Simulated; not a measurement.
# Pt4As12, a composed functional: a self-consistent calculation at fixed positions

Program: an electronic-structure code (development build), plane waves with its own PAW datasets. The cell is a known structure type with other elements put in, at an estimated volume, with no exact symmetry. It was generated, and needn't be a real material.

## Input

Lengths are in Å, energies in eV and positions fractional. Keys for the starting density, mixing and convergence are left out.

```yaml
crystal:
  lattice:
    - [-4.06326942, 4.26607649, 4.46550834]
    - [4.16285918, -3.87649643, 4.17551804]
    - [4.05740006, 3.87062808, -4.07592828]
  atoms:
    - { symbol: Pt, position: [0.504208, 0.507229, 0.506606] }
    - { symbol: Pt, position: [0.98787, 0.004139, 0.500528] }
    - { symbol: Pt, position: [0.512125, 0.01402, 0.99014] }
    - { symbol: Pt, position: [0.992495, 0.484171, 0.99154] }
    - { symbol: As, position: [0.492922, 0.149712, 0.369136] }
    - { symbol: As, position: [0.815876, 0.142535, 0.655358] }
    - { symbol: As, position: [0.504756, 0.843313, 0.64682] }
    - { symbol: As, position: [0.199276, 0.853045, 0.364708] }
    - { symbol: As, position: [0.3519, 0.483376, 0.125705] }
    - { symbol: As, position: [0.653007, 0.789699, 0.130735] }
    - { symbol: As, position: [0.646772, 0.502251, 0.855393] }
    - { symbol: As, position: [0.355019, 0.21556, 0.859523] }
    - { symbol: As, position: [0.142285, 0.345831, 0.492439] }
    - { symbol: As, position: [0.154083, 0.649912, 0.800466] }
    - { symbol: As, position: [0.861, 0.667793, 0.504053] }
    - { symbol: As, position: [0.854997, 0.328178, 0.199811] }
kpoints:
  mp_grid: { grid: [3, 3, 3], shift: [0.0, 0.5, 0.5] }
magnetization:
  spin_polarized: false
scf:
  occupations: { method: fermi_dirac }
  lower_state_search: "off"
hamiltonian:
  pseudopotentials: { kind: paw }
  xc: { exchange: b88, correlation: pbe }
basis:
  ecutwfc: 420
```

## Result

- Free energy: -108654.0936 eV per cell, -6790.8809 eV per atom (its zero depends on the PAW datasets)
- Energy extrapolated to zero smearing: -108653.9608 eV per cell
- Valence electrons: 252
- k-points at the start of the run: 14
- Spin: not polarised

Electrons near each atom are the smooth valence density's integral over a sphere (radii in Å: Pt 1.40, As 1.40). The spheres may overlap, only waves up to 11 Å⁻¹ are summed, and the values aren't ionic charges.

| Atom | Electrons |
|---|---|
| Pt 1 | 17.60 |
| Pt 2 | 17.72 |
| Pt 3 | 17.58 |
| Pt 4 | 17.44 |
| As 5 | 14.27 |
| As 6 | 14.64 |
| As 7 | 14.62 |
| As 8 | 14.28 |
| As 9 | 14.50 |
| As 10 | 14.46 |
| As 11 | 14.60 |
| As 12 | 14.65 |
| As 13 | 14.44 |
| As 14 | 14.26 |
| As 15 | 14.33 |
| As 16 | 14.45 |

Long-wave Fourier components of the smooth valence density, as its integral over the cell times exp(-iG·r), in electrons:

| h k l | d, Å | Re | Im |
|---|---|---|---|
| 1 0 0 | 6.198 | -16.4 | 2.64 |
| 0 1 0 | 6.017 | -17.1 | -3.75 |
| 1 0 -1 | 5.876 | -20.8 | 4.21 |
| 1 -1 0 | 5.782 | -11.6 | 5.53 |
| 0 0 1 | 5.764 | -16.4 | 5.60 |
| 0 1 -1 | 5.648 | -19.4 | -2.94 |
| 1 1 -1 | 4.305 | -34.9 | 0.89 |
| 1 -1 -1 | 4.109 | -31.3 | 1.89 |
| 1 -1 1 | 4.055 | -34.5 | 0.68 |
| 1 1 0 | 3.595 | -13.9 | 1.79 |
| 2 0 -1 | 3.538 | -19.2 | -4.42 |
| 1 0 1 | 3.465 | -18.2 | -0.60 |
| 0 1 1 | 3.449 | -22.4 | -5.60 |
| 2 -1 0 | 3.445 | -21.0 | 6.53 |

This state isn't known to be the ground state.
